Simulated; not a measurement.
# In2P6, r2SCAN: a self-consistent calculation at fixed positions

Program: an electronic-structure code (development build), plane waves with its own PAW datasets. The cell is strained, with displaced atoms. It was generated, and needn't be a real material.

## Input

Lengths are in Å, energies in eV and positions fractional. Keys for the starting density, mixing and convergence are left out.

```yaml
crystal:
  lattice:
    - [3.668384, 2.088926, 3.153446]
    - [-3.693199, 2.043479, 3.211155]
    - [-0.051766, -4.115686, 3.17139]
  atoms:
    - { symbol: In, position: [0.270077, 0.283462, 0.283794] }
    - { symbol: In, position: [0.726856, 0.711364, 0.717678] }
    - { symbol: P, position: [0.80323, 0.238157, 0.805895] }
    - { symbol: P, position: [0.785831, 0.800581, 0.24681] }
    - { symbol: P, position: [0.243383, 0.793953, 0.795714] }
    - { symbol: P, position: [0.213831, 0.75429, 0.201661] }
    - { symbol: P, position: [0.756261, 0.203264, 0.199052] }
    - { symbol: P, position: [0.19999, 0.207574, 0.737325] }
kpoints:
  mp_grid: { grid: [4, 4, 4], shift: [0.0, 0.5, 0.5] }
magnetization:
  spin_polarized: false
scf:
  occupations: { method: fermi_dirac, width: 0.0824 }
  lower_state_search: "off"
hamiltonian:
  pseudopotentials: { kind: paw }
  xc: r2scan
basis:
  ecutwfc: 500
```

## Result

- Free energy: -15778.7974 eV per cell, -1972.3497 eV per atom (its zero depends on the PAW datasets)
- Energy extrapolated to zero smearing: -15778.7906 eV per cell
- Valence electrons: 56
- k-points at the start of the run: 32
- Spin: not polarised

Electrons near each atom are the smooth valence density's integral over a sphere (radii in Å: In 1.40, P 1.39). The spheres may overlap, only waves up to 11 Å⁻¹ are summed, and the values aren't ionic charges.

| Atom | Electrons |
|---|---|
| In 1 | 11.62 |
| In 2 | 11.58 |
| P 3 | 5.07 |
| P 4 | 4.85 |
| P 5 | 4.89 |
| P 6 | 4.86 |
| P 7 | 5.03 |
| P 8 | 4.97 |

Long-wave Fourier components of the smooth valence density, as its integral over the cell times exp(-iG·r), in electrons:

| h k l | d, Å | Re | Im |
|---|---|---|---|
| 0 1 0 | 5.288 | -0.31 | -0.10 |
| 1 0 0 | 5.262 | 1.30 | -0.04 |
| 0 0 1 | 5.178 | -0.15 | 0.01 |
| 0 1 1 | 3.837 | -10.7 | -0.19 |
| 1 1 0 | 3.782 | -11.0 | -0.62 |
| 1 0 1 | 3.772 | -11.2 | 0.79 |
| 1 -1 0 | 3.680 | 13.0 | 0.66 |
| 1 0 -1 | 3.615 | 12.8 | 0.20 |
| 0 1 -1 | 3.577 | 12.9 | 0.45 |
| 1 1 1 | 3.178 | 14.8 | 0.29 |
| 1 -1 -1 | 3.027 | -6.84 | 0.05 |
| 1 -1 1 | 2.973 | -3.87 | 0.23 |
| 1 1 -1 | 2.943 | -3.51 | 0.00 |
| 0 2 0 | 2.644 | -19.1 | -0.45 |

This state isn't known to be the ground state.
